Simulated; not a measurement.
# IrLuBa2O6, r2SCAN +U: a self-consistent calculation at fixed positions

Program: an electronic-structure code (development build), plane waves with its own PAW datasets. The cell is a known structure type with other elements put in, at an estimated volume. It was generated, and needn't be a real material.

## Input

Lengths are in Å, energies in eV and positions fractional. Keys for the starting density, mixing and convergence are left out.

```yaml
crystal:
  lattice:
    - [0.0, 4.20276774, 4.20276774]
    - [4.20276774, 0.0, 4.20276774]
    - [4.20276774, 4.20276774, 0.0]
  symmetry: { detect: false, time_reversal: true }
  atoms:
    - { symbol: Ir, position: [0.0, 0.0, 0.0], spin: 4.0 }
    - { symbol: Lu, position: [0.5, 0.5, 0.5] }
    - { symbol: Ba, position: [0.25, 0.25, 0.25] }
    - { symbol: Ba, position: [0.75, 0.75, 0.75] }
    - { symbol: O, position: [0.761732284, 0.238267716, 0.238267716] }
    - { symbol: O, position: [0.238267716, 0.761732284, 0.761732284] }
    - { symbol: O, position: [0.238267716, 0.761732284, 0.238267716] }
    - { symbol: O, position: [0.761732284, 0.238267716, 0.761732284] }
    - { symbol: O, position: [0.238267716, 0.238267716, 0.761732284] }
    - { symbol: O, position: [0.761732284, 0.761732284, 0.238267716] }
kpoints:
  mp_grid: { grid: [4, 4, 4], shift: [0.0, 0.0, 0.0] }
magnetization:
  spin_polarized: true
scf:
  occupations: { method: fermi_dirac, width: 0.0179 }
hamiltonian:
  pseudopotentials: { kind: paw }
  xc: r2scan
  hubbard:
    projectors: all-electron-ortho-atomic
    sites: [{ species: Ir, l: d, u_eff: 1.07 }]
basis:
  ecutwfc: 500
```

## Result

- Free energy: -42042.5755 eV per cell, -4204.2575 eV per atom (its zero depends on the PAW datasets)
- Energy extrapolated to zero smearing: -42042.5748 eV per cell
- Valence electrons: 98
- k-points at the start of the run: 36
- Spin: collinear
- Total spin moment of the cell: about 2.0 μB

Electrons near each atom are the smooth valence density's integral over a sphere (radii in Å: Ir 1.40, Lu 1.40, Ba 1.40, O 0.95). The spheres may overlap, only waves up to 11 Å⁻¹ are summed, and the values aren't ionic charges. The spin moments are the program's own, from other spheres that don't overlap.

| Atom | Electrons | Spin moment, μB |
|---|---|---|
| Ir 1 | 16.35 | 0.86 |
| Lu 2 | 23.18 | 0.00 |
| Ba 3 | 7.35 | 0.00 |
| Ba 4 | 7.35 | 0.00 |
| O 5 | 5.71 | 0.12 |
| O 6 | 5.71 | 0.12 |
| O 7 | 5.71 | 0.12 |
| O 8 | 5.71 | 0.12 |
| O 9 | 5.71 | 0.12 |
| O 10 | 5.71 | 0.12 |

Eigenvalues of the Hubbard occupation matrices (spin up; spin down):

- Ir 1 5d: 0.49 0.49 0.99 0.99 0.99; 0.46 0.46 0.51 0.51 0.90

Long-wave Fourier components of the smooth valence density, as its integral over the cell times exp(-iG·r), in electrons:

| h k l | d, Å | Re | Im |
|---|---|---|---|
| 0 0 1 | 4.853 | -5.30 | 0.00 |
| 0 1 0 | 4.853 | -5.30 | 0.00 |
| 1 0 0 | 4.853 | -5.30 | 0.00 |
| 1 1 1 | 4.853 | -5.31 | 0.00 |
| 0 1 1 | 4.203 | 32.2 | 0.00 |
| 1 0 1 | 4.203 | 32.2 | 0.00 |
| 1 1 0 | 4.203 | 32.2 | 0.00 |
| 0 1 -1 | 2.972 | 24.6 | 0.00 |
| 1 0 -1 | 2.972 | 24.6 | 0.00 |
| 1 1 2 | 2.972 | 24.5 | 0.00 |
| 1 2 1 | 2.972 | 24.5 | 0.00 |
| 1 -1 0 | 2.972 | 24.6 | 0.00 |
| 2 1 1 | 2.972 | 24.5 | 0.00 |
| 0 1 2 | 2.534 | -7.93 | 0.00 |

This state isn't known to be the ground state.
